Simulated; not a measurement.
# Ga2H2Sr, r2SCAN: a self-consistent calculation at fixed positions

Program: an electronic-structure code (development build), plane waves with its own PAW datasets. The cell is strained, with displaced atoms. It was generated, and needn't be a real material.

## Input

Lengths are in Å, energies in eV and positions fractional. Keys for the starting density, mixing and convergence are left out.

```yaml
crystal:
  lattice:
    - [2.069387, 3.703862, -0.040532]
    - [-2.127356, 3.73733, -0.058456]
    - [0.019172, -0.061129, 4.524149]
  atoms:
    - { symbol: Ga, position: [0.335731, 0.334588, 0.470534] }
    - { symbol: Ga, position: [0.665478, 0.657168, 0.532934] }
    - { symbol: H, position: [0.338093, 0.330918, 0.108805] }
    - { symbol: H, position: [0.664683, 0.661349, 0.893123] }
    - { symbol: Sr, position: [0.000668, 0.993011, 0.000836] }
kpoints:
  mp_grid: { grid: [5, 5, 4], shift: [0.0, 0.0, 0.0] }
magnetization:
  spin_polarized: false
scf:
  occupations: { method: cold, width: 0.0196 }
  lower_state_search: "off"
hamiltonian:
  pseudopotentials: { kind: paw }
  xc: r2scan
basis:
  ecutwfc: 500
```

## Result

- Free energy: -11169.9027 eV per cell, -2233.9805 eV per atom (its zero depends on the PAW datasets)
- Energy extrapolated to zero smearing: -11169.9026 eV per cell
- Valence electrons: 38
- k-points at the start of the run: 51
- Spin: not polarised

Electrons near each atom are the smooth valence density's integral over a sphere (radii in Å: Ga 1.40, H 0.66, Sr 1.40). The spheres may overlap, only waves up to 11 Å⁻¹ are summed, and the values aren't ionic charges.

| Atom | Electrons |
|---|---|
| Ga 1 | 12.44 |
| Ga 2 | 12.45 |
| H 3 | 0.71 |
| H 4 | 0.72 |
| Sr 5 | 8.07 |

Long-wave Fourier components of the smooth valence density, as the integral over the cell of the density times exp(-iG·r), in electrons:

| h k l | d, Å | Re | Im |
|---|---|---|---|
| 0 0 1 | 4.523 | -13.4 | 0.19 |
| 1 1 0 | 3.719 | -4.36 | 0.01 |
| 0 1 0 | 3.679 | -5.79 | -0.04 |
| 1 0 0 | 3.631 | -5.43 | 0.02 |
| 1 1 -1 | 2.911 | 8.13 | 0.34 |
| 0 1 -1 | 2.883 | 16.8 | 0.67 |
| 1 0 -1 | 2.840 | 16.3 | 0.09 |
| 1 1 1 | 2.836 | 15.6 | 0.27 |
| 0 1 1 | 2.826 | 9.20 | 0.23 |
| 1 0 1 | 2.823 | 8.81 | -0.11 |
| 0 0 2 | 2.261 | 17.4 | -0.34 |
| 1 2 0 | 2.149 | 18.2 | 0.96 |
| 2 1 0 | 2.120 | 18.0 | 0.36 |
| 1 -1 0 | 2.098 | 17.8 | -0.58 |

This state isn't known to be the ground state.
